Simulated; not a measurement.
# CeCoHSi, PBE +U: a self-consistent calculation at fixed positions

Program: an electronic-structure code (development build), plane waves with its own PAW datasets. The cell is a known structure type with other elements put in, at an estimated volume. It was generated, and needn't be a real material.

## Input

Lengths are in Å, energies in eV and positions fractional. Keys for the starting density, mixing and convergence are left out.

```yaml
crystal:
  lattice:
    - [2.00043219, 3.46484933, 0.0]
    - [-2.00043219, 3.46484933, 0.0]
    - [0.0, 0.0, 4.77885628]
  atoms:
    - { symbol: Ce, position: [0.0, 0.0, 0.0] }
    - { symbol: Co, position: [0.6667, 0.6666, 0.5494] }
    - { symbol: H, position: [0.6667, 0.6666, 0.9031] }
    - { symbol: Si, position: [0.3333, 0.3334, 0.4444] }
kpoints:
  mp_grid: { grid: [5, 5, 4], shift: [0.0, 0.0, 0.5] }
magnetization:
  spin_polarized: true
scf:
  occupations: { method: fermi_dirac }
hamiltonian:
  pseudopotentials: { kind: paw }
  xc: pbe
  hubbard:
    projectors: all-electron-ortho-atomic
    sites: [{ species: Ce, l: f, u: 5.35, j: 0.52 }]
basis:
  ecutwfc: 420
```

## Result

- Free energy: -12354.6560 eV per cell, -3088.6640 eV per atom (its zero depends on the PAW datasets)
- Energy extrapolated to zero smearing: -12354.6041 eV per cell
- Valence electrons: 34
- k-points at the start of the run: 50 (the crystal's symmetry wasn't imposed)
- Spin: collinear
- Total spin moment of the cell: about 1.2 μB

Electrons near each atom are the smooth valence density's integral over a sphere (radii in Å: Ce 1.40, Co 1.39, H 0.66, Si 1.40). The spheres may overlap, only waves up to 11 Å⁻¹ are summed, and the values aren't ionic charges. The spin moments are the program's own, from other spheres that don't overlap.

| Atom | Electrons | Spin moment, μB |
|---|---|---|
| Ce 1 | 9.29 | 0.93 |
| Co 2 | 16.81 | 0.11 |
| H 3 | 0.69 | 0.00 |
| Si 4 | 3.41 | 0.00 |

Eigenvalues of the Hubbard occupation matrices (spin up; spin down):

- Ce 1 4f: 0.00 0.01 0.01 0.01 0.01 0.01 0.99; 0.00 0.00 0.01 0.01 0.01 0.01 0.01

Long-wave Fourier components of the smooth valence density, as its integral over the cell times exp(-iG·r), in electrons:

| h k l | d, Å | Re | Im |
|---|---|---|---|
| 0 0 1 | 4.779 | -8.01 | 4.19 |
| 0 1 0 | 3.465 | -2.23 | 11.0 |
| 1 0 0 | 3.465 | -2.22 | 11.0 |
| 1 1 0 | 3.465 | -2.22 | -11.0 |
| 0 1 1 | 2.805 | 6.14 | -10.7 |
| 0 1 -1 | 2.805 | 13.8 | -6.94 |
| 1 0 1 | 2.805 | 6.15 | -10.7 |
| 1 0 -1 | 2.805 | 13.8 | -6.95 |
| 1 1 1 | 2.805 | 13.8 | 6.95 |
| 1 1 -1 | 2.805 | 6.15 | 10.7 |
| 0 0 2 | 2.389 | 12.2 | -5.58 |
| 1 -1 0 | 2.000 | 11.5 | -0.01 |
| 1 2 0 | 2.000 | 11.5 | 0.01 |
| 2 1 0 | 2.000 | 11.5 | 0.00 |

This state isn't known to be the ground state. An open f shell has many self-consistent states, and a run often ends in a higher one.
